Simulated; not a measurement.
# SmNi2Sn2, PBE: a self-consistent calculation at fixed positions

Program: an electronic-structure code (development build), plane waves with its own PAW datasets. The cell is strained, with displaced atoms. It was generated, and needn't be a real material.

## Input

Lengths are in Å, energies in eV and positions fractional. Keys for the starting density, mixing and convergence are left out.

```yaml
crystal:
  lattice:
    - [0.001585, 4.304027, 0.040089]
    - [4.412142, 0.001585, -0.016412]
    - [2.22572, 2.106746, -5.086807]
  atoms:
    - { symbol: Sm, position: [0.033288, 0.03024, 0.975979], spin: 5.0 }
    - { symbol: Ni, position: [0.788952, 0.217699, 0.510946], spin: 2.0 }
    - { symbol: Ni, position: [0.244249, 0.73135, 0.525684], spin: 2.0 }
    - { symbol: Sn, position: [0.326289, 0.408633, 0.275328] }
    - { symbol: Sn, position: [0.653562, 0.714718, 0.722494] }
kpoints:
  mp_grid: { grid: [5, 5, 4], shift: [0.5, 0.0, 0.5] }
magnetization:
  spin_polarized: true
scf:
  occupations: { method: cold, width: 0.046 }
hamiltonian:
  pseudopotentials: { kind: paw }
  xc: pbe
basis:
  ecutwfc: 420
```

## Result

- Free energy: -31972.1284 eV per cell, -6394.4257 eV per atom (its zero depends on the PAW datasets)
- Energy extrapolated to zero smearing: -31972.1284 eV per cell
- Valence electrons: 80
- k-points at the start of the run: 50
- Spin: collinear
- Total spin moment of the cell: about 5.9 μB

Electrons near each atom are the smooth valence density's integral over a sphere (radii in Å: Sm 1.40, Ni 1.38, Sn 1.40). The spheres may overlap, only waves up to 11 Å⁻¹ are summed, and the values aren't ionic charges. The spin moments are the program's own, from other spheres that don't overlap.

| Atom | Electrons | Spin moment, μB |
|---|---|---|
| Sm 1 | 13.74 | 5.57 |
| Ni 2 | 18.26 | 0.02 |
| Ni 3 | 17.89 | 0.02 |
| Sn 4 | 12.63 | 0.00 |
| Sn 5 | 12.89 | 0.00 |

Long-wave Fourier components of the smooth valence density, as its integral over the cell times exp(-iG·r), in electrons:

| h k l | d, Å | Re | Im |
|---|---|---|---|
| 0 0 1 | 5.098 | -23.6 | 5.60 |
| 0 1 1 | 4.060 | -5.14 | 4.85 |
| 0 1 0 | 4.038 | 1.43 | 2.49 |
| 1 0 0 | 3.991 | 4.65 | -3.38 |
| 1 0 1 | 3.939 | -7.06 | -1.07 |
| 1 1 1 | 3.082 | -3.63 | -5.63 |
| 1 -1 0 | 3.079 | -2.37 | 14.3 |
| 0 1 2 | 2.702 | 22.4 | -3.76 |
| 1 0 -1 | 2.691 | 16.2 | -2.05 |
| 0 1 -1 | 2.683 | 19.6 | -7.68 |
| 1 -1 -1 | 2.658 | 29.2 | -6.53 |
| 1 1 0 | 2.647 | 26.8 | 0.36 |
| 1 0 2 | 2.644 | 19.8 | 1.18 |
| 1 1 2 | 2.628 | 33.8 | -5.51 |

This state isn't known to be the ground state. An open f shell has many self-consistent states, and a run often ends in a higher one.
